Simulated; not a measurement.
# Gd6SnFe, a composed functional: a self-consistent calculation at fixed positions

Program: an electronic-structure code (development build), plane waves with its own PAW datasets. The cell is a crystal's, with a point defect. It was generated, and needn't be a real material.

## Input

Lengths are in Å, energies in eV and positions fractional. Keys for the starting density, mixing and convergence are left out.

```yaml
crystal:
  lattice:
    - [4.174767, 7.204875, 0.035304]
    - [-4.171748, 7.203132, 0.005404]
    - [0.015515, 0.012196, 4.339519]
  atoms:
    - { symbol: Gd, position: [0.265191, 0.777338, 0.072565] }
    - { symbol: Gd, position: [0.799671, 0.974575, 0.019736] }
    - { symbol: Gd, position: [0.009372, 0.235945, 0.011367] }
    - { symbol: Sn, position: [0.653227, 0.641069, 0.970468] }
    - { symbol: Gd, position: [0.622177, 0.373624, 0.511805] }
    - { symbol: Gd, position: [0.422899, 0.971495, 0.427339] }
    - { symbol: Gd, position: [0.001597, 0.61687, 0.468622] }
    - { symbol: Fe, position: [0.003238, 0.01372, 0.456441] }
kpoints:
  mp_grid: { grid: [3, 3, 4], shift: [0.5, 0.5, 0.5] }
magnetization:
  spin_polarized: false
scf:
  occupations: { method: gaussian, width: 0.2 }
  lower_state_search: "off"
hamiltonian:
  pseudopotentials: { kind: paw }
  xc: { exchange: pbe, correlation: lda }
basis:
  ecutwfc: 420
```

## Result

- Free energy: -66985.1589 eV per cell, -8373.1449 eV per atom (its zero depends on the PAW datasets)
- Energy extrapolated to zero smearing: -66984.7732 eV per cell
- Valence electrons: 138
- k-points at the start of the run: 18
- Spin: not polarised

Electrons near each atom are the smooth valence density's integral over a sphere (radii in Å: Gd 1.40, Sn 1.40, Fe 1.40). The spheres may overlap, only waves up to 11 Å⁻¹ are summed, and the values aren't ionic charges.

| Atom | Electrons |
|---|---|
| Gd 1 | 16.06 |
| Gd 2 | 15.99 |
| Gd 3 | 15.97 |
| Sn 4 | 12.48 |
| Gd 5 | 15.86 |
| Gd 6 | 15.90 |
| Gd 7 | 15.84 |
| Fe 8 | 15.68 |

Long-wave Fourier components of the smooth valence density, as its integral over the cell times exp(-iG·r), in electrons:

| h k l | d, Å | Re | Im |
|---|---|---|---|
| 1 0 0 | 7.223 | 17.7 | 11.9 |
| 0 1 0 | 7.221 | 19.8 | 13.1 |
| 1 1 0 | 7.204 | 21.6 | -16.8 |
| 0 0 1 | 4.339 | -2.32 | -17.9 |
| 1 -1 0 | 4.173 | -3.72 | -2.04 |
| 2 1 0 | 4.163 | -7.54 | 12.1 |
| 1 2 0 | 4.162 | -1.26 | -7.54 |
| 1 0 1 | 3.735 | -5.03 | 1.02 |
| 1 1 1 | 3.726 | 2.09 | -15.2 |
| 0 1 -1 | 3.725 | -2.93 | 19.2 |
| 0 1 1 | 3.714 | 9.67 | -3.67 |
| 1 1 -1 | 3.708 | 4.52 | -10.1 |
| 1 0 -1 | 3.705 | 12.4 | 8.27 |
| 2 0 0 | 3.612 | 19.0 | -3.72 |

This state isn't known to be the ground state.
